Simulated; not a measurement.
# GaNb4S8, r2SCAN: a self-consistent calculation at fixed positions

Program: an electronic-structure code (development build), plane waves with its own PAW datasets. The cell matches entry 4100183 of the Crystallography Open Database, at 0.999 times its volume per atom.

## Input

Lengths are in Å, energies in eV and positions fractional. Keys for the starting density, mixing and convergence are left out.

```yaml
crystal:
  lattice:
    - [0.0, 4.991513, 4.991513]
    - [4.991513, 0.0, 4.991513]
    - [4.991513, 4.991513, 0.0]
  atoms:
    - { symbol: Ga, position: [0.0, 0.0, 0.0] }
    - { symbol: Nb, position: [0.60535, 0.60535, 0.60535] }
    - { symbol: Nb, position: [0.18395, 0.60535, 0.60535] }
    - { symbol: Nb, position: [0.60535, 0.60535, 0.18395] }
    - { symbol: Nb, position: [0.60535, 0.18395, 0.60535] }
    - { symbol: S, position: [0.36717, 0.36717, 0.36717] }
    - { symbol: S, position: [0.89849, 0.36717, 0.36717] }
    - { symbol: S, position: [0.36717, 0.36717, 0.89849] }
    - { symbol: S, position: [0.36717, 0.89849, 0.36717] }
    - { symbol: S, position: [0.86705, 0.86705, 0.86705] }
    - { symbol: S, position: [0.39885, 0.86705, 0.86705] }
    - { symbol: S, position: [0.86705, 0.86705, 0.39885] }
    - { symbol: S, position: [0.86705, 0.39885, 0.86705] }
kpoints:
  mp_grid: { grid: [3, 3, 3], shift: [0.0, 0.0, 0.0] }
magnetization:
  spin_polarized: false
scf:
  occupations: { method: fermi_dirac }
  lower_state_search: "off"
hamiltonian:
  pseudopotentials: { kind: paw }
  xc: r2scan
basis:
  ecutwfc: 500
```

## Result

- Free energy: -29306.9826 eV per cell, -2254.3833 eV per atom (its zero depends on the PAW datasets)
- Energy extrapolated to zero smearing: -29306.8950 eV per cell
- Valence electrons: 113
- k-points at the start of the run: 4
- Spin: not polarised

Electrons near each atom are the smooth valence density's integral over a sphere (radii in Å: Ga 1.40, Nb 1.40, S 1.32). The spheres may overlap, only waves up to 11 Å⁻¹ are summed, and the values aren't ionic charges.

| Atom | Electrons |
|---|---|
| Ga 1 | 12.25 |
| Nb 2 | 11.46 |
| Nb 3 | 11.46 |
| Nb 4 | 11.46 |
| Nb 5 | 11.46 |
| S 6 | 5.55 |
| S 7 | 5.55 |
| S 8 | 5.55 |
| S 9 | 5.55 |
| S 10 | 5.48 |
| S 11 | 5.48 |
| S 12 | 5.48 |
| S 13 | 5.48 |

Long-wave Fourier components of the smooth valence density, as its integral over the cell times exp(-iG·r), in electrons:

| h k l | d, Å | Re | Im |
|---|---|---|---|
| 0 0 1 | 5.764 | -9.45 | 9.75 |
| 0 1 0 | 5.764 | -9.45 | 9.75 |
| 1 0 0 | 5.764 | -9.45 | 9.75 |
| 1 1 1 | 5.764 | -9.45 | -9.75 |
| 0 1 1 | 4.992 | 17.4 | 0.00 |
| 1 0 1 | 4.992 | 17.4 | 0.00 |
| 1 1 0 | 4.992 | 17.4 | 0.00 |
| 1 -1 0 | 3.530 | 11.8 | 0.00 |
| 0 1 -1 | 3.530 | 11.8 | 0.00 |
| 1 0 -1 | 3.530 | 11.8 | 0.00 |
| 1 1 2 | 3.530 | 11.8 | 0.00 |
| 1 2 1 | 3.530 | 11.8 | 0.00 |
| 2 1 1 | 3.530 | 11.8 | 0.00 |
| 0 1 2 | 3.010 | 15.7 | 9.36 |

This state isn't known to be the ground state.
